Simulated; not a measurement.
# As4Ag2Y2, r2SCAN0: a self-consistent calculation at fixed positions

Program: an electronic-structure code (development build), plane waves with its own PAW datasets. The cell is a known structure type with other elements put in, then strained and with its atoms displaced. It was generated, and needn't be a real material.

## Input

Lengths are in Å, energies in eV and positions fractional. Keys for the starting density, mixing and convergence are left out.

```yaml
crystal:
  lattice:
    - [2.772208, 2.895535, 0.002661]
    - [2.721403, -2.845273, -0.030053]
    - [0.050194, -0.059307, -10.307137]
  atoms:
    - { symbol: As, position: [0.227902, 0.240225, 0.004938] }
    - { symbol: As, position: [0.760392, 0.690721, 0.002426] }
    - { symbol: Ag, position: [0.25171, 0.243615, 0.508162] }
    - { symbol: Ag, position: [0.740867, 0.769001, 0.499402] }
    - { symbol: "Y", position: [0.27587, 0.729408, 0.750967] }
    - { symbol: "Y", position: [0.738005, 0.221569, 0.24335] }
    - { symbol: As, position: [0.312131, 0.738844, 0.329523] }
    - { symbol: As, position: [0.73662, 0.291657, 0.662913] }
kpoints:
  mp_grid: { grid: [3, 3, 1], shift: [0, 0, 0] }
magnetization:
  spin_polarized: false
scf:
  occupations: { method: fermi_dirac }
hamiltonian:
  pseudopotentials: { kind: paw }
  xc: r2scan0
basis:
  ecutwfc: 500
```

## Result

The hybrid ran on the mesh above. Its free energy and density were then corrected to a 5×5×2 mesh, by adding the change that an r2SCAN run showed between the two meshes.

- Free energy: -42386.3342 eV per cell, -5298.2918 eV per atom (its zero depends on the PAW datasets)
- Valence electrons: 120
- k-points at the start of the run: 5
- Spin: not polarised

Electrons near each atom are the smooth valence density's integral over a sphere (radii in Å: As 1.40, Ag 1.40, Y 1.40). The spheres may overlap, only waves up to 11 Å⁻¹ are summed, and the values aren't ionic charges.

| Atom | Electrons |
|---|---|
| As 1 | 13.96 |
| As 2 | 13.96 |
| Ag 3 | 18.38 |
| Ag 4 | 18.43 |
| Y 5 | 8.78 |
| Y 6 | 8.83 |
| As 7 | 14.39 |
| As 8 | 14.45 |

Long-wave Fourier components of the smooth valence density, as its integral over the cell times exp(-iG·r), in electrons:

| h k l | d, Å | Re | Im |
|---|---|---|---|
| 0 0 1 | 10.306 | -21.6 | -0.15 |
| 0 0 2 | 5.153 | 29.1 | -3.93 |
| 1 0 0 | 4.005 | -5.80 | 1.01 |
| 0 1 0 | 3.933 | -4.73 | -0.46 |
| 1 0 -1 | 3.734 | 11.7 | -2.93 |
| 1 0 1 | 3.732 | 0.14 | 1.89 |
| 0 1 1 | 3.693 | 3.71 | -4.40 |
| 0 1 -1 | 3.656 | -11.2 | 3.09 |
| 0 0 3 | 3.435 | 15.2 | 2.03 |
| 1 0 -2 | 3.163 | -11.0 | 3.19 |
| 1 0 2 | 3.161 | 21.2 | -2.13 |
| 0 1 2 | 3.150 | -19.6 | 0.04 |
| 0 1 -2 | 3.104 | 20.1 | -3.50 |
| 1 -1 0 | 2.870 | 15.4 | 1.09 |

This state isn't known to be the ground state.
